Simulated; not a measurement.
# O6CdV2, r2SCAN: a self-consistent calculation at fixed positions

Program: an electronic-structure code (development build), plane waves with its own PAW datasets. The cell matches entry 1527174 of the Crystallography Open Database, at 1.016 times its volume per atom.

## Input

Lengths are in Å, energies in eV and positions fractional. Keys for the starting density, mixing and convergence are left out.

```yaml
crystal:
  lattice:
    - [0.0, 3.587494, 0.0]
    - [4.705066, -1.793747, 0.0]
    - [2.629036, 0.0, -6.507098]
  atoms:
    - { symbol: O, position: [0.306, 0.612, 0.5623] }
    - { symbol: O, position: [0.694, 0.388, 0.4377] }
    - { symbol: Cd, position: [0.0, 0.0, 0.0] }
    - { symbol: V, position: [0.188, 0.376, 0.3603] }
    - { symbol: V, position: [0.812, 0.624, 0.6397] }
    - { symbol: O, position: [0.331, 0.662, 0.1265] }
    - { symbol: O, position: [0.669, 0.338, 0.8735] }
    - { symbol: O, position: [0.027, 0.054, 0.3024] }
    - { symbol: O, position: [0.973, 0.946, 0.6976] }
kpoints:
  mp_grid: { grid: [5, 4, 3], shift: [0.0, 0.5, 0.5] }
magnetization:
  spin_polarized: false
scf:
  occupations: { method: fermi_dirac, width: 0.0364 }
  lower_state_search: "off"
hamiltonian:
  pseudopotentials: { kind: paw }
  xc: r2scan
basis:
  ecutwfc: 500
```

## Result

- Free energy: -17518.8215 eV per cell, -1946.5357 eV per atom (its zero depends on the PAW datasets)
- Energy extrapolated to zero smearing: -17518.8215 eV per cell
- Valence electrons: 82
- k-points at the start of the run: 30
- Spin: not polarised

Electrons near each atom are the smooth valence density's integral over a sphere (radii in Å: O 0.95, Cd 1.40, V 1.40). The spheres may overlap, only waves up to 11 Å⁻¹ are summed, and the values aren't ionic charges.

| Atom | Electrons |
|---|---|
| O 1 | 5.78 |
| O 2 | 5.78 |
| Cd 3 | 18.60 |
| V 4 | 14.05 |
| V 5 | 14.05 |
| O 6 | 5.71 |
| O 7 | 5.71 |
| O 8 | 5.70 |
| O 9 | 5.70 |

Long-wave Fourier components of the smooth valence density, as its integral over the cell times exp(-iG·r), in electrons:

| h k l | d, Å | Re | Im |
|---|---|---|---|
| 0 0 1 | 6.507 | -2.79 | 0.00 |
| 0 1 1 | 4.482 | 15.3 | 0.00 |
| 0 1 0 | 4.362 | -1.67 | 0.00 |
| 1 0 0 | 3.318 | 22.2 | 0.00 |
| 1 -1 0 | 3.318 | 22.2 | 0.00 |
| 0 1 2 | 3.258 | 30.4 | 0.00 |
| 0 0 2 | 3.253 | 9.90 | 0.00 |
| 1 0 1 | 3.143 | -9.15 | 0.00 |
| 1 -1 -1 | 3.143 | -9.15 | 0.00 |
| 0 1 -1 | 3.123 | 30.2 | 0.00 |
| 1 0 -1 | 2.799 | 20.9 | 0.00 |
| 1 -1 1 | 2.799 | 20.9 | 0.00 |
| 1 0 2 | 2.509 | 4.49 | 0.00 |
| 1 -1 -2 | 2.509 | 4.49 | 0.00 |

This state isn't known to be the ground state.
